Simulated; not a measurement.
# Eu4Ge2Se8, r2SCAN: a self-consistent calculation at fixed positions

Program: an electronic-structure code (development build), plane waves with its own PAW datasets. The cell is a known structure type with other elements put in, at an estimated volume. It was generated, and needn't be a real material.

## Input

Lengths are in Å, energies in eV and positions fractional. Keys for the starting density, mixing and convergence are left out.

```yaml
crystal:
  lattice:
    - [6.761751, 0.0, 0.0]
    - [0.0, 6.831193, 0.0]
    - [-2.668788, 0.0, 8.074395]
  atoms:
    - { symbol: Eu, position: [0.71526, 0.25, 0.04825] }
    - { symbol: Eu, position: [0.28474, 0.75, 0.95175] }
    - { symbol: Eu, position: [0.77759, 0.25, 0.57195] }
    - { symbol: Eu, position: [0.22241, 0.75, 0.42805] }
    - { symbol: Ge, position: [0.2807, 0.25, 0.204] }
    - { symbol: Ge, position: [0.7193, 0.75, 0.796] }
    - { symbol: Se, position: [0.114, 0.25, 0.9362] }
    - { symbol: Se, position: [0.886, 0.75, 0.0638] }
    - { symbol: Se, position: [0.0833, 0.25, 0.3663] }
    - { symbol: Se, position: [0.9167, 0.75, 0.6337] }
    - { symbol: Se, position: [0.4948, 0.999, 0.26449] }
    - { symbol: Se, position: [0.5052, 0.499, 0.73551] }
    - { symbol: Se, position: [0.5052, 0.001, 0.73551] }
    - { symbol: Se, position: [0.4948, 0.501, 0.26449] }
kpoints:
  mp_grid: { grid: [3, 3, 3], shift: [0.5, 0.0, 0.0] }
magnetization:
  spin_polarized: false
scf:
  occupations: { method: gaussian, width: 0.0108 }
  lower_state_search: standard
hamiltonian:
  pseudopotentials: { kind: paw }
  xc: r2scan
total_charge: -1
basis:
  ecutwfc: 500
```

## Result

- Free energy: -87527.3985 eV per cell, -6251.9570 eV per atom (its zero depends on the PAW datasets)
- Energy extrapolated to zero smearing: -87527.3951 eV per cell
- Valence electrons: 225
- k-points at the start of the run: 14 (the crystal's symmetry wasn't imposed)
- Spin: not polarised

Electrons near each atom are the smooth valence density's integral over a sphere (radii in Å: Eu 1.40, Ge 1.40, Se 1.40). The spheres may overlap, only waves up to 11 Å⁻¹ are summed, and the values aren't ionic charges.

| Atom | Electrons |
|---|---|
| Eu 1 | 14.78 |
| Eu 2 | 14.78 |
| Eu 3 | 14.76 |
| Eu 4 | 14.76 |
| Ge 5 | 13.85 |
| Ge 6 | 13.85 |
| Se 7 | 15.25 |
| Se 8 | 15.25 |
| Se 9 | 15.27 |
| Se 10 | 15.27 |
| Se 11 | 15.30 |
| Se 12 | 15.30 |
| Se 13 | 15.30 |
| Se 14 | 15.30 |

Long-wave Fourier components of the smooth valence density, as its integral over the cell times exp(-iG·r), in electrons:

| h k l | d, Å | Re | Im |
|---|---|---|---|
| 0 0 1 | 8.074 | 11.3 | 0.00 |
| 0 1 0 | 6.831 | -0.03 | 0.00 |
| 1 0 0 | 6.420 | -17.2 | 0.00 |
| 1 0 -1 | 6.031 | 29.5 | 0.00 |
| 0 1 1 | 5.215 | -28.8 | 0.00 |
| 0 1 -1 | 5.215 | 28.8 | 0.00 |
| 1 1 0 | 4.678 | -3.32 | 0.00 |
| 1 -1 0 | 4.678 | 3.37 | 0.00 |
| 1 1 -1 | 4.521 | -10.5 | 0.00 |
| 1 -1 -1 | 4.521 | 10.5 | 0.00 |
| 1 0 1 | 4.398 | -32.0 | 0.00 |
| 0 0 2 | 4.037 | -19.4 | 0.00 |
| 1 0 -2 | 4.036 | 18.1 | 0.00 |
| 1 1 1 | 3.698 | -13.5 | 0.00 |

This state isn't known to be the ground state.
